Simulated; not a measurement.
# KTmS2, PBE with spin-orbit coupling: a self-consistent calculation at fixed positions

Program: an electronic-structure code (development build), plane waves with its own PAW datasets. The cell is a known structure type with other elements put in, at an estimated volume. It was generated, and needn't be a real material.

## Input

Lengths are in Å, energies in eV and positions fractional. Keys for the starting density, mixing and convergence are left out.

```yaml
crystal:
  lattice:
    - [4.078799, 0.0, 0.0]
    - [-2.0394, 3.532346, 0.0]
    - [-2.0394, 1.177449, 7.15291]
  atoms:
    - { symbol: K, position: [0.0, 0.0, 0.0] }
    - { symbol: Tm, position: [0.5, 0.5, 0.5], spin: 2, spin_axis: [-0.54698, 0.49452, -0.67547] }
    - { symbol: S, position: [0.23595, 0.76405, 0.70785] }
    - { symbol: S, position: [0.76405, 0.23595, 0.29215] }
kpoints:
  mp_grid: { grid: [5, 5, 3], shift: [0.5, 0.5, 0.0] }
magnetization:
  noncollinear: true
  spin_orbit: true
scf:
  occupations: { method: fermi_dirac }
hamiltonian:
  pseudopotentials: { kind: paw_fr }
  xc: pbe
basis:
  ecutwfc: 420
```

## Result

- Free energy: -16275.6284 eV per cell, -4068.9071 eV per atom (its zero depends on the PAW datasets)
- Energy extrapolated to zero smearing: -16275.5333 eV per cell
- Valence electrons: 44
- k-points at the start of the run: 38
- Spin: spinor wavefunctions
- Total spin moment of the cell: about (-1.3, -0.6, -0.5) μB

Electrons near each atom are the smooth valence density's integral over a sphere (radii in Å: K 1.40, Tm 1.40, S 1.32). The spheres may overlap, only waves up to 11 Å⁻¹ are summed, and the values aren't ionic charges. The spin moments are the program's own, under a smooth weight round each atom that overlaps its neighbours', so an atom can show some of a neighbour's spin and they needn't add up to the total.

| Atom | Electrons | Spin moment (x, y, z), μB |
|---|---|---|
| K 1 | 7.90 | 0.00, 0.00, 0.00 |
| Tm 2 | 20.68 | -1.10, -0.53, -0.41 |
| S 3 | 5.34 | -0.05, -0.02, -0.02 |
| S 4 | 5.34 | -0.05, -0.02, -0.02 |

Long-wave Fourier components of the smooth valence density, as its integral over the cell times exp(-iG·r), in electrons:

| h k l | d, Å | Re | Im |
|---|---|---|---|
| 0 0 1 | 7.153 | -15.9 | 0.00 |
| 0 0 2 | 3.576 | 16.9 | 0.00 |
| 0 1 0 | 3.485 | -10.6 | 0.00 |
| 1 -1 -1 | 3.485 | -10.6 | 0.00 |
| 1 0 0 | 3.485 | -10.6 | 0.00 |
| 0 1 1 | 3.355 | 15.8 | 0.00 |
| 1 -1 0 | 3.355 | 15.8 | 0.00 |
| 1 0 -1 | 3.355 | 15.8 | 0.00 |
| 0 1 -1 | 2.950 | 25.4 | 0.00 |
| 1 -1 -2 | 2.950 | 25.4 | 0.00 |
| 1 0 1 | 2.950 | 25.4 | 0.00 |
| 0 1 2 | 2.727 | -8.26 | 0.00 |
| 1 -1 1 | 2.727 | -8.27 | 0.00 |
| 1 0 -2 | 2.727 | -8.27 | 0.00 |

This state isn't known to be the ground state. An open f shell has many self-consistent states, and a run often ends in a higher one.
